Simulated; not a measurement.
# Cu2Si2Sr, a composed functional: a self-consistent calculation at fixed positions

Program: an electronic-structure code (development build), plane waves with its own PAW datasets. The cell is strained, with displaced atoms. It was generated, and needn't be a real material.

## Input

Lengths are in Å, energies in eV and positions fractional. Keys for the starting density, mixing and convergence are left out.

```yaml
crystal:
  lattice:
    - [0.040713, 4.381493, -0.052507]
    - [4.179141, 0.040713, -0.098257]
    - [2.226899, 2.273611, -5.329686]
  atoms:
    - { symbol: Cu, position: [0.760212, 0.274308, 0.499095], spin: 1.0 }
    - { symbol: Cu, position: [0.244183, 0.663856, 0.525752], spin: 1.0 }
    - { symbol: Si, position: [0.339583, 0.329703, 0.247289] }
    - { symbol: Si, position: [0.657656, 0.607099, 0.741237] }
    - { symbol: Sr, position: [0.032506, 0.003746, 0.029035] }
kpoints:
  mp_grid: { grid: [3, 3, 2], shift: [0, 0, 0] }
magnetization:
  spin_polarized: true
scf:
  occupations: { method: fermi_dirac }
hamiltonian:
  pseudopotentials: { kind: paw }
  xc:
    exchange: pbe
    correlation: pbe
    exx: { coeff: 0.322, omega: 0.294 }
basis:
  ecutwfc: 420
```

## Result

The hybrid ran on the mesh above. Its free energy and density were then corrected to a 5×5×4 mesh, by adding the change that a PBE run showed between the two meshes.

- Free energy: -18068.9985 eV per cell, -3613.7997 eV per atom (its zero depends on the PAW datasets)
- Valence electrons: 56
- k-points at the start of the run: 10
- Spin: collinear, with every site's spin moment under 0.01 μB

Electrons near each atom are the smooth valence density's integral over a sphere (radii in Å: Cu 1.40, Si 1.40, Sr 1.40). The spheres may overlap, only waves up to 11 Å⁻¹ are summed, and the values aren't ionic charges.

| Atom | Electrons |
|---|---|
| Cu 1 | 18.65 |
| Cu 2 | 18.61 |
| Si 3 | 3.23 |
| Si 4 | 3.26 |
| Sr 5 | 8.10 |

Long-wave Fourier components of the smooth valence density, as its integral over the cell times exp(-iG·r), in electrons:

| h k l | d, Å | Re | Im |
|---|---|---|---|
| 0 0 1 | 5.249 | -27.2 | 1.34 |
| 1 0 1 | 4.076 | 3.50 | -2.62 |
| 1 0 0 | 4.009 | 5.55 | -1.31 |
| 0 1 1 | 3.942 | 11.5 | -0.96 |
| 0 1 0 | 3.821 | -7.09 | -2.72 |
| 1 1 1 | 3.050 | -21.6 | -4.19 |
| 1 -1 0 | 2.995 | -20.9 | 4.57 |
| 1 0 2 | 2.765 | 1.14 | -1.60 |
| 0 1 2 | 2.744 | -0.22 | -1.46 |
| 1 0 -1 | 2.704 | 1.54 | -0.35 |
| 1 1 2 | 2.696 | 30.7 | -1.47 |
| 0 0 2 | 2.624 | 28.9 | -5.68 |
| 0 1 -1 | 2.624 | 15.8 | 3.85 |
| 1 -1 -1 | 2.620 | 30.1 | -3.41 |

This state isn't known to be the ground state.
